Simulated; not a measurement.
# IBr6Ba2, r2SCAN: a self-consistent calculation at fixed positions

Program: an electronic-structure code (development build), plane waves with its own PAW datasets. The cell is a known structure type with other elements put in, at an estimated volume. It was generated, and needn't be a real material.

## Input

Lengths are in Å, energies in eV and positions fractional. Keys for the starting density, mixing and convergence are left out.

```yaml
crystal:
  lattice:
    - [0.0, 5.461197, 5.461197]
    - [5.461197, 0.0, 5.461197]
    - [5.461197, 5.461197, 0.0]
  atoms:
    - { symbol: I, position: [0.0, 0.0, 0.0] }
    - { symbol: Br, position: [0.761, 0.239, 0.239] }
    - { symbol: Br, position: [0.239, 0.761, 0.239] }
    - { symbol: Br, position: [0.239, 0.761, 0.761] }
    - { symbol: Br, position: [0.761, 0.239, 0.761] }
    - { symbol: Br, position: [0.239, 0.239, 0.761] }
    - { symbol: Br, position: [0.761, 0.761, 0.239] }
    - { symbol: Ba, position: [0.25, 0.25, 0.25] }
    - { symbol: Ba, position: [0.75, 0.75, 0.75] }
kpoints:
  mp_grid: { grid: [3, 3, 3], shift: [0.0, 0.0, 0.0] }
magnetization:
  spin_polarized: false
scf:
  occupations: { method: fermi_dirac, width: 0.0512 }
  lower_state_search: "off"
hamiltonian:
  pseudopotentials: { kind: paw }
  xc: r2scan
basis:
  ecutwfc: 500
```

## Result

- Free energy: -36221.2802 eV per cell, -4024.5867 eV per atom (its zero depends on the PAW datasets)
- Energy extrapolated to zero smearing: -36221.2458 eV per cell
- Valence electrons: 79
- k-points at the start of the run: 4
- Spin: not polarised

Electrons near each atom are the smooth valence density's integral over a sphere (radii in Å: I 1.40, Br 1.40, Ba 1.40). The spheres may overlap, only waves up to 11 Å⁻¹ are summed, and the values aren't ionic charges.

| Atom | Electrons |
|---|---|
| I 1 | 15.34 |
| Br 2 | 6.14 |
| Br 3 | 6.14 |
| Br 4 | 6.14 |
| Br 5 | 6.14 |
| Br 6 | 6.14 |
| Br 7 | 6.14 |
| Ba 8 | 7.21 |
| Ba 9 | 7.21 |

Long-wave Fourier components of the smooth valence density, as its integral over the cell times exp(-iG·r), in electrons:

| h k l | d, Å | Re | Im |
|---|---|---|---|
| 0 0 1 | 6.306 | 17.0 | 0.00 |
| 0 1 0 | 6.306 | 17.0 | 0.00 |
| 1 0 0 | 6.306 | 17.0 | 0.00 |
| 1 1 1 | 6.306 | 17.0 | 0.00 |
| 0 1 1 | 5.461 | 12.1 | 0.00 |
| 1 0 1 | 5.461 | 12.1 | 0.00 |
| 1 1 0 | 5.461 | 12.1 | 0.00 |
| 0 1 -1 | 3.862 | 13.6 | 0.00 |
| 1 0 -1 | 3.862 | 13.6 | 0.00 |
| 1 1 2 | 3.862 | 13.6 | 0.00 |
| 1 -1 0 | 3.862 | 13.6 | 0.00 |
| 1 2 1 | 3.862 | 13.6 | 0.00 |
| 2 1 1 | 3.862 | 13.6 | 0.00 |
| 1 1 -1 | 3.293 | 10.3 | 0.00 |

This state isn't known to be the ground state.
